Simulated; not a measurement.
# Fe2V4, PBE: a self-consistent calculation at fixed positions

Program: an electronic-structure code (development build), plane waves with its own PAW datasets. The cell is a known structure type with other elements put in, at an estimated volume. It was generated, and needn't be a real material.

## Input

Lengths are in Å, energies in eV and positions fractional. Keys for the starting density, mixing and convergence are left out.

```yaml
crystal:
  lattice:
    - [0.0, 3.43479933, 3.43479933]
    - [3.43479933, 0.0, 3.43479933]
    - [3.43479933, 3.43479933, 0.0]
  atoms:
    - { symbol: Fe, position: [0.0, 0.0, 0.0] }
    - { symbol: Fe, position: [0.25, 0.25, 0.25] }
    - { symbol: V, position: [0.625, 0.625, 0.625] }
    - { symbol: V, position: [0.125, 0.625, 0.625] }
    - { symbol: V, position: [0.625, 0.625, 0.125] }
    - { symbol: V, position: [0.625, 0.125, 0.625] }
kpoints:
  mp_grid: { grid: [5, 5, 5], shift: [0.0, 0.0, 0.0] }
magnetization:
  spin_polarized: false
scf:
  occupations: { method: fermi_dirac }
hamiltonian:
  pseudopotentials: { kind: paw }
  xc: pbe
basis:
  ecutwfc: 420
```

## Result

- Free energy: -20608.7239 eV per cell, -3434.7873 eV per atom (its zero depends on the PAW datasets)
- Energy extrapolated to zero smearing: -20608.5447 eV per cell
- Valence electrons: 84
- k-points at the start of the run: 10
- Spin: not polarised

Electrons near each atom are the smooth valence density's integral over a sphere (radii in Å: Fe 1.40, V 1.40). The spheres may overlap, only waves up to 11 Å⁻¹ are summed, and the values aren't ionic charges.

| Atom | Electrons |
|---|---|
| Fe 1 | 15.51 |
| Fe 2 | 15.51 |
| V 3 | 12.67 |
| V 4 | 12.67 |
| V 5 | 12.67 |
| V 6 | 12.67 |

Long-wave Fourier components of the smooth valence density, as its integral over the cell times exp(-iG·r), in electrons:

| h k l | d, Å | Re | Im |
|---|---|---|---|
| 1 1 1 | 3.966 | -0.95 | -0.95 |
| 0 0 1 | 3.966 | -0.95 | 0.95 |
| 0 1 0 | 3.966 | -0.95 | 0.95 |
| 1 0 0 | 3.966 | -0.95 | 0.95 |
| 1 1 2 | 2.429 | 19.9 | 0.00 |
| 1 2 1 | 2.429 | 19.9 | 0.00 |
| 1 -1 0 | 2.429 | 19.9 | 0.00 |
| 2 1 1 | 2.429 | 19.9 | 0.00 |
| 0 1 -1 | 2.429 | 19.9 | 0.00 |
| 1 0 -1 | 2.429 | 19.9 | 0.00 |
| 1 2 0 | 2.071 | 16.9 | 16.9 |
| 1 2 2 | 2.071 | 16.9 | -16.9 |
| 1 -1 1 | 2.071 | 16.9 | -16.9 |
| 1 -1 -1 | 2.071 | 16.9 | 16.9 |

This state isn't known to be the ground state.
